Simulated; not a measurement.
# Ba2Cl4, PBE: a self-consistent calculation at fixed positions

Program: an electronic-structure code (development build), plane waves with its own PAW datasets. The cell is strained, with displaced atoms. It was generated, and needn't be a real material. It carries a charge of -1 e.

## Input

Lengths are in Å, energies in eV and positions fractional. Keys for the starting density, mixing and convergence are left out.

```yaml
crystal:
  lattice:
    - [-3.551501, -0.152784, 3.781832]
    - [3.498716, -0.021324, 3.729047]
    - [0.13146, 7.032074, -0.174107]
  atoms:
    - { symbol: Ba, position: [0.010843, 0.005638, 0.01936] }
    - { symbol: Ba, position: [0.471918, 0.553584, 0.483711] }
    - { symbol: Cl, position: [0.052614, 0.559393, 0.264236] }
    - { symbol: Cl, position: [0.48899, 0.013306, 0.786641] }
    - { symbol: Cl, position: [0.973352, 0.539232, 0.771037] }
    - { symbol: Cl, position: [0.53312, 0.983848, 0.277568] }
kpoints:
  mp_grid: { grid: [4, 4, 3], shift: [0.0, 0.5, 0.0] }
magnetization:
  spin_polarized: false
scf:
  occupations: { method: cold, width: 0.0808 }
  lower_state_search: "off"
hamiltonian:
  pseudopotentials: { kind: paw }
  xc: pbe
total_charge: -1
basis:
  ecutwfc: 420
```

## Result

- Free energy: -16222.5794 eV per cell, -2703.7632 eV per atom (its zero depends on the PAW datasets)
- Energy extrapolated to zero smearing: -16222.5780 eV per cell
- Valence electrons: 49
- k-points at the start of the run: 24
- Spin: not polarised

Electrons near each atom are the smooth valence density's integral over a sphere (radii in Å: Ba 1.40, Cl 1.28). The spheres may overlap, only waves up to 11 Å⁻¹ are summed, and the values aren't ionic charges.

| Atom | Electrons |
|---|---|
| Ba 1 | 7.45 |
| Ba 2 | 7.52 |
| Cl 3 | 6.37 |
| Cl 4 | 6.28 |
| Cl 5 | 6.28 |
| Cl 6 | 6.33 |

Long-wave Fourier components of the smooth valence density, as the integral over the cell of the density times exp(-iG·r), in electrons:

| h k l | d, Å | Re | Im |
|---|---|---|---|
| 0 0 1 | 7.023 | 0.60 | -1.80 |
| 1 0 0 | 5.171 | -0.17 | -1.75 |
| 0 1 0 | 5.103 | 0.89 | 5.46 |
| 1 0 -1 | 4.288 | 12.2 | 0.57 |
| 0 1 -1 | 4.139 | 8.78 | -1.80 |
| 0 1 1 | 4.117 | 12.1 | -2.49 |
| 1 0 1 | 4.050 | 9.07 | 0.62 |
| 1 1 0 | 3.752 | -7.63 | 2.61 |
| 1 -1 0 | 3.523 | -8.33 | 0.78 |
| 0 0 2 | 3.511 | -7.63 | 5.13 |
| 1 1 -1 | 3.377 | -3.10 | 1.89 |
| 1 1 1 | 3.246 | 2.04 | -1.80 |
| 1 -1 -1 | 3.196 | -3.22 | -1.99 |
| 1 -1 1 | 3.103 | 3.29 | -2.97 |

This state isn't known to be the ground state.
